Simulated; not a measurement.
# U3Ga3Ni3, a composed functional: a self-consistent calculation at fixed positions

Program: an electronic-structure code (development build), plane waves with its own PAW datasets. The cell matches entry 1527753 of the Crystallography Open Database, at 1.036 times its volume per atom.

## Input

Lengths are in Å, energies in eV and positions fractional. Keys for the starting density, mixing and convergence are left out.

```yaml
crystal:
  lattice:
    - [6.780314, 0.0, 0.0]
    - [-3.390157, 5.871925, 0.0]
    - [0.0, 0.0, 4.056108]
  atoms:
    - { symbol: U, position: [0.57754, 0.0, 0.5] }
    - { symbol: U, position: [0.42246, 0.42246, 0.5] }
    - { symbol: U, position: [0.0, 0.57754, 0.5] }
    - { symbol: Ga, position: [0.24041, 0.0, 0.0] }
    - { symbol: Ga, position: [0.75959, 0.75959, 0.0] }
    - { symbol: Ga, position: [0.0, 0.24041, 0.0] }
    - { symbol: Ni, position: [0.3333, 0.6667, 0.0] }
    - { symbol: Ni, position: [0.6667, 0.3333, 0.0] }
    - { symbol: Ni, position: [0.0, 0.0, 0.5] }
kpoints:
  mp_grid: { grid: [3, 3, 5], shift: [0.0, 0.0, 0.0] }
magnetization:
  spin_polarized: false
scf:
  occupations: { method: fermi_dirac }
  lower_state_search: "off"
hamiltonian:
  pseudopotentials: { kind: paw }
  xc: { exchange: { rpw86: 0.81, rpbe: 0.19 }, correlation: lda }
basis:
  ecutwfc: 420
```

## Result

- Free energy: -72061.8942 eV per cell, -8006.8771 eV per atom (its zero depends on the PAW datasets)
- Energy extrapolated to zero smearing: -72061.4733 eV per cell
- Valence electrons: 135
- k-points at the start of the run: 12
- Spin: not polarised

Electrons near each atom are the smooth valence density's integral over a sphere (radii in Å: U 1.40, Ga 1.40, Ni 1.38). The spheres may overlap, only waves up to 11 Å⁻¹ are summed, and the values aren't ionic charges.

| Atom | Electrons |
|---|---|
| U 1 | 10.97 |
| U 2 | 10.97 |
| U 3 | 10.97 |
| Ga 4 | 12.28 |
| Ga 5 | 12.28 |
| Ga 6 | 12.28 |
| Ni 7 | 17.93 |
| Ni 8 | 17.93 |
| Ni 9 | 17.85 |

Long-wave Fourier components of the smooth valence density, as the integral over the cell of the density times exp(-iG·r), in electrons:

| h k l | d, Å | Re | Im |
|---|---|---|---|
| 1 0 0 | 5.872 | 4.83 | 0.00 |
| 0 1 0 | 5.872 | 4.83 | 0.00 |
| 1 -1 0 | 5.872 | 4.81 | 0.00 |
| 0 0 1 | 4.056 | 22.4 | 0.00 |
| 1 1 0 | 3.390 | 26.9 | -6.71 |
| 1 -2 0 | 3.390 | 26.9 | -6.71 |
| 2 -1 0 | 3.390 | 26.9 | 6.71 |
| 1 0 1 | 3.337 | -13.0 | 0.00 |
| 1 0 -1 | 3.337 | -13.0 | 0.00 |
| 0 1 1 | 3.337 | -13.0 | 0.00 |
| 0 1 -1 | 3.337 | -13.0 | 0.00 |
| 1 -1 1 | 3.337 | -13.0 | 0.00 |
| 1 -1 -1 | 3.337 | -13.0 | 0.00 |
| 2 0 0 | 2.936 | 2.18 | 0.00 |

This state isn't known to be the ground state. Spin polarisation was switched off, and a magnetic state may lie much lower.
